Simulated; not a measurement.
# SmGe, PBEsol: a self-consistent calculation at fixed positions

Program: an electronic-structure code (development build), plane waves with its own PAW datasets. The cell is a known structure type with other elements put in, at an estimated volume. It was generated, and needn't be a real material.

## Input

Lengths are in Å, energies in eV and positions fractional. Keys for the starting density, mixing and convergence are left out.

```yaml
crystal:
  lattice:
    - [0.0, 2.87405924, 2.87405924]
    - [2.87405924, 0.0, 2.87405924]
    - [2.87405924, 2.87405924, 0.0]
  atoms:
    - { symbol: Sm, position: [0.0, 0.0, 0.0], spin: 5, spin_axis: [1.0, 0.0, 0.0] }
    - { symbol: Ge, position: [0.5, 0.5, 0.5] }
kpoints:
  mp_grid: { grid: [5, 5, 5], shift: [0.0, 0.0, 0.0] }
magnetization:
  noncollinear: true
  spin_orbit: false
  spin_spiral: { q: [0.5, 0.0, 0.0] }
scf:
  occupations: { method: gaussian, width: 0.2446 }
hamiltonian:
  pseudopotentials: { kind: paw }
  xc: pbesol
basis:
  ecutwfc: 420
```

## Result

- Free energy: -12399.0466 eV per cell, -6199.5233 eV per atom (its zero depends on the PAW datasets)
- Energy extrapolated to zero smearing: -12398.9075 eV per cell
- Valence electrons: 30
- k-points at the start of the run: 19
- Spin: spinor wavefunctions

Electrons near each atom are the smooth valence density's integral over a sphere (radii in Å: Sm 1.40, Ge 1.40). The spheres may overlap, only waves up to 11 Å⁻¹ are summed, and the values aren't ionic charges. The spin moments are the program's own, under a smooth weight round each atom that overlaps its neighbours', so an atom can show some of a neighbour's spin and they needn't add up to the total. Each is in the spiral's frame at its atom.

| Atom | Electrons | Spin moment (x, y, z), μB |
|---|---|---|
| Sm 1 | 13.77 | 5.12, 0.00, 0.00 |
| Ge 2 | 13.06 | 0.00, 0.00, 0.00 |

Long-wave Fourier components of the smooth valence density, as the integral over the cell of the density times exp(-iG·r), in electrons:

| h k l | d, Å | Re | Im |
|---|---|---|---|
| 1 1 1 | 3.319 | -0.73 | 0.00 |
| 0 0 1 | 3.319 | -0.73 | 0.00 |
| 0 1 0 | 3.319 | -0.73 | 0.00 |
| 1 0 0 | 3.319 | -0.74 | 0.00 |
| 0 1 1 | 2.874 | 17.7 | 0.00 |
| 1 0 1 | 2.874 | 17.7 | 0.00 |
| 1 1 0 | 2.874 | 17.7 | 0.00 |
| 1 1 2 | 2.032 | 12.6 | 0.00 |
| 1 -1 0 | 2.032 | 12.6 | 0.00 |
| 0 1 -1 | 2.032 | 12.6 | 0.00 |
| 1 0 -1 | 2.032 | 12.6 | 0.00 |
| 1 2 1 | 2.032 | 12.6 | 0.00 |
| 2 1 1 | 2.032 | 12.6 | 0.00 |
| 0 1 2 | 1.733 | -2.57 | 0.00 |

This state isn't known to be the ground state. An open f shell has many self-consistent states, and a run often ends in a higher one.
